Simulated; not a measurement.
# NaAl2Mg2, PBE: a self-consistent calculation at fixed positions

Program: an electronic-structure code (development build), plane waves with its own PAW datasets. The cell is a known structure type with other elements put in, then strained and with its atoms displaced. It was generated, and needn't be a real material.

## Input

Lengths are in Å, energies in eV and positions fractional. Keys for the starting density, mixing and convergence are left out.

```yaml
crystal:
  lattice:
    - [4.023821, -0.008795, 0.026547]
    - [-2.019527, 3.450482, -0.005414]
    - [0.043599, 0.014906, 6.526894]
  atoms:
    - { symbol: Na, position: [0.023492, 0.012423, 0.011215] }
    - { symbol: Al, position: [0.688701, 0.342008, 0.243532] }
    - { symbol: Al, position: [0.31636, 0.644357, 0.750809] }
    - { symbol: Mg, position: [0.664599, 0.327286, 0.635752] }
    - { symbol: Mg, position: [0.324599, 0.669415, 0.367607] }
kpoints:
  mp_grid: { grid: [5, 5, 3], shift: [0.5, 0.0, 0.0] }
magnetization:
  spin_polarized: false
scf:
  occupations: { method: fermi_dirac, width: 0.0316 }
  lower_state_search: "off"
hamiltonian:
  pseudopotentials: { kind: paw }
  xc: pbe
basis:
  ecutwfc: 420
```

## Result

- Free energy: -6404.1963 eV per cell, -1280.8393 eV per atom (its zero depends on the PAW datasets)
- Energy extrapolated to zero smearing: -6404.1900 eV per cell
- Valence electrons: 35
- k-points at the start of the run: 38
- Spin: not polarised

Electrons near each atom are the smooth valence density's integral over a sphere (radii in Å: Na 1.40, Al 1.40, Mg 1.40). The spheres may overlap, only waves up to 11 Å⁻¹ are summed, and the values aren't ionic charges.

| Atom | Electrons |
|---|---|
| Na 1 | 8.56 |
| Al 2 | 2.24 |
| Al 3 | 2.23 |
| Mg 4 | 9.40 |
| Mg 5 | 9.41 |

Long-wave Fourier components of the smooth valence density, as its integral over the cell times exp(-iG·r), in electrons:

| h k l | d, Å | Re | Im |
|---|---|---|---|
| 0 0 1 | 6.526 | -3.79 | -0.45 |
| 1 -1 0 | 3.482 | -2.06 | -0.63 |
| 1 0 0 | 3.468 | -0.98 | -1.28 |
| 0 1 0 | 3.446 | -1.13 | -0.66 |
| 0 0 2 | 3.263 | 3.73 | -0.99 |
| 1 -1 1 | 3.083 | 19.9 | -0.70 |
| 1 0 1 | 3.080 | 2.76 | -1.56 |
| 1 -1 -1 | 3.060 | 3.81 | -0.22 |
| 0 1 1 | 3.053 | 19.7 | -1.05 |
| 1 0 -1 | 3.045 | 19.6 | 0.14 |
| 0 1 -1 | 3.042 | 2.69 | -0.13 |
| 1 0 2 | 2.393 | 17.4 | -1.53 |
| 1 -1 2 | 2.392 | -3.83 | -1.26 |
| 0 1 2 | 2.375 | -4.41 | -1.16 |

This state isn't known to be the ground state.
